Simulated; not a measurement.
# As4Cu2Ho2, PBE: a self-consistent calculation at fixed positions

Program: an electronic-structure code (development build), plane waves with its own PAW datasets. The cell is strained, with displaced atoms. It was generated, and needn't be a real material.

## Input

Lengths are in Å, energies in eV and positions fractional. Keys for the starting density, mixing and convergence are left out.

```yaml
crystal:
  lattice:
    - [3.918904, -0.056549, 0.003466]
    - [-0.056549, 3.943128, -0.012679]
    - [0.008791, -0.032162, 9.354463]
  atoms:
    - { symbol: As, position: [0.725258, 0.253006, 0.015774] }
    - { symbol: As, position: [0.264896, 0.737485, 0.988989] }
    - { symbol: As, position: [0.270223, 0.161171, 0.656328] }
    - { symbol: As, position: [0.77722, 0.705504, 0.342945] }
    - { symbol: Cu, position: [0.77661, 0.246318, 0.512677] }
    - { symbol: Cu, position: [0.263593, 0.775536, 0.471188] }
    - { symbol: Ho, position: [0.262502, 0.265701, 0.233467] }
    - { symbol: Ho, position: [0.710348, 0.730791, 0.750893] }
kpoints:
  mp_grid: { grid: [5, 5, 2], shift: [0.5, 0.5, 0.0] }
magnetization:
  spin_polarized: false
scf:
  occupations: { method: fermi_dirac }
  lower_state_search: "off"
hamiltonian:
  pseudopotentials: { kind: paw }
  xc: pbe
basis:
  ecutwfc: 420
```

## Result

- Free energy: -55313.8137 eV per cell, -6914.2267 eV per atom (its zero depends on the PAW datasets)
- Energy extrapolated to zero smearing: -55313.1810 eV per cell
- Valence electrons: 140
- k-points at the start of the run: 26
- Spin: not polarised

Electrons near each atom are the smooth valence density's integral over a sphere (radii in Å: As 1.40, Cu 1.40, Ho 1.40). The spheres may overlap, only waves up to 11 Å⁻¹ are summed, and the values aren't ionic charges.

| Atom | Electrons |
|---|---|
| As 1 | 14.06 |
| As 2 | 14.05 |
| As 3 | 14.40 |
| As 4 | 14.41 |
| Cu 5 | 18.81 |
| Cu 6 | 18.96 |
| Ho 7 | 19.09 |
| Ho 8 | 19.08 |

Long-wave Fourier components of the smooth valence density, as its integral over the cell times exp(-iG·r), in electrons:

| h k l | d, Å | Re | Im |
|---|---|---|---|
| 0 0 1 | 9.354 | -21.6 | -2.20 |
| 0 0 2 | 4.677 | 13.4 | -0.84 |
| 0 1 0 | 3.942 | 1.29 | 1.03 |
| 1 0 0 | 3.918 | -6.27 | -0.80 |
| 0 1 -1 | 3.641 | 5.41 | -8.59 |
| 0 1 1 | 3.624 | -16.8 | 5.04 |
| 1 0 1 | 3.616 | -17.9 | -6.41 |
| 1 0 -1 | 3.611 | 8.94 | 3.26 |
| 0 0 3 | 3.118 | 8.53 | -5.58 |
| 0 1 -2 | 3.024 | 34.2 | 4.93 |
| 1 0 2 | 3.006 | -7.52 | 2.79 |
| 0 1 2 | 3.004 | -27.0 | -8.21 |
| 1 0 -2 | 3.001 | 13.5 | -1.85 |
| 1 -1 0 | 2.820 | -5.02 | -6.81 |

This state isn't known to be the ground state.
